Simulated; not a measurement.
# NdH2, a composed functional: a self-consistent calculation at fixed positions

Program: an electronic-structure code (development build), plane waves with its own PAW datasets. The cell is a known structure type with other elements put in, then strained and with its atoms displaced. It was generated, and needn't be a real material.

## Input

Lengths are in Å, energies in eV and positions fractional. Keys for the starting density, mixing and convergence are left out.

```yaml
crystal:
  lattice:
    - [0.016027, 2.71065, 2.741883]
    - [2.778629, 0.011903, 2.746006]
    - [2.776336, 2.712481, 0.014196]
  atoms:
    - { symbol: Nd, position: [0.089596, 0.933075, 0.933919], spin: 3.0 }
    - { symbol: H, position: [0.144731, 0.318141, 0.316357] }
    - { symbol: H, position: [0.805901, 0.770262, 0.713145] }
kpoints:
  mp_grid: { grid: [6, 6, 6], shift: [0.0, 0.0, 0.0] }
magnetization:
  spin_polarized: true
scf:
  occupations: { method: cold, width: 0.0255 }
hamiltonian:
  pseudopotentials: { kind: paw }
  xc: { exchange: rpw86, correlation: lda }
basis:
  ecutwfc: 420
```

## Result

- Free energy: -7494.2244 eV per cell, -2498.0748 eV per atom (its zero depends on the PAW datasets)
- Energy extrapolated to zero smearing: -7494.2245 eV per cell
- Valence electrons: 16
- k-points at the start of the run: 112
- Spin: collinear
- Total spin moment of the cell: about 3.7 μB

Electrons near each atom are the smooth valence density's integral over a sphere (radii in Å: Nd 1.40, H 0.66). The spheres may overlap, only waves up to 11 Å⁻¹ are summed, and the values aren't ionic charges. The spin moments are the program's own, from other spheres that don't overlap.

| Atom | Electrons | Spin moment, μB |
|---|---|---|
| Nd 1 | 11.63 | 3.01 |
| H 2 | 0.77 | 0.01 |
| H 3 | 0.74 | 0.01 |

Long-wave Fourier components of the smooth valence density, as its integral over the cell times exp(-iG·r), in electrons:

| h k l | d, Å | Re | Im |
|---|---|---|---|
| 1 1 1 | 3.176 | 6.77 | 1.91 |
| 0 1 0 | 3.158 | 6.17 | 2.91 |
| 0 0 1 | 3.155 | 5.88 | 2.85 |
| 1 0 0 | 3.152 | 6.78 | -3.62 |
| 0 1 1 | 2.769 | 2.67 | 5.00 |
| 1 1 0 | 2.737 | 4.35 | -0.66 |
| 1 0 1 | 2.706 | 4.19 | -0.96 |
| 1 2 1 | 1.953 | 3.30 | 1.45 |
| 1 0 -1 | 1.940 | 2.39 | -2.32 |
| 1 1 2 | 1.940 | 3.30 | 1.59 |
| 1 -1 0 | 1.931 | 2.40 | -2.13 |
| 2 1 1 | 1.928 | 3.72 | -0.91 |
| 0 1 -1 | 1.921 | 3.94 | -0.17 |
| 1 2 2 | 1.671 | 0.54 | 1.77 |

This state isn't known to be the ground state. An open f shell has many self-consistent states, and a run often ends in a higher one.
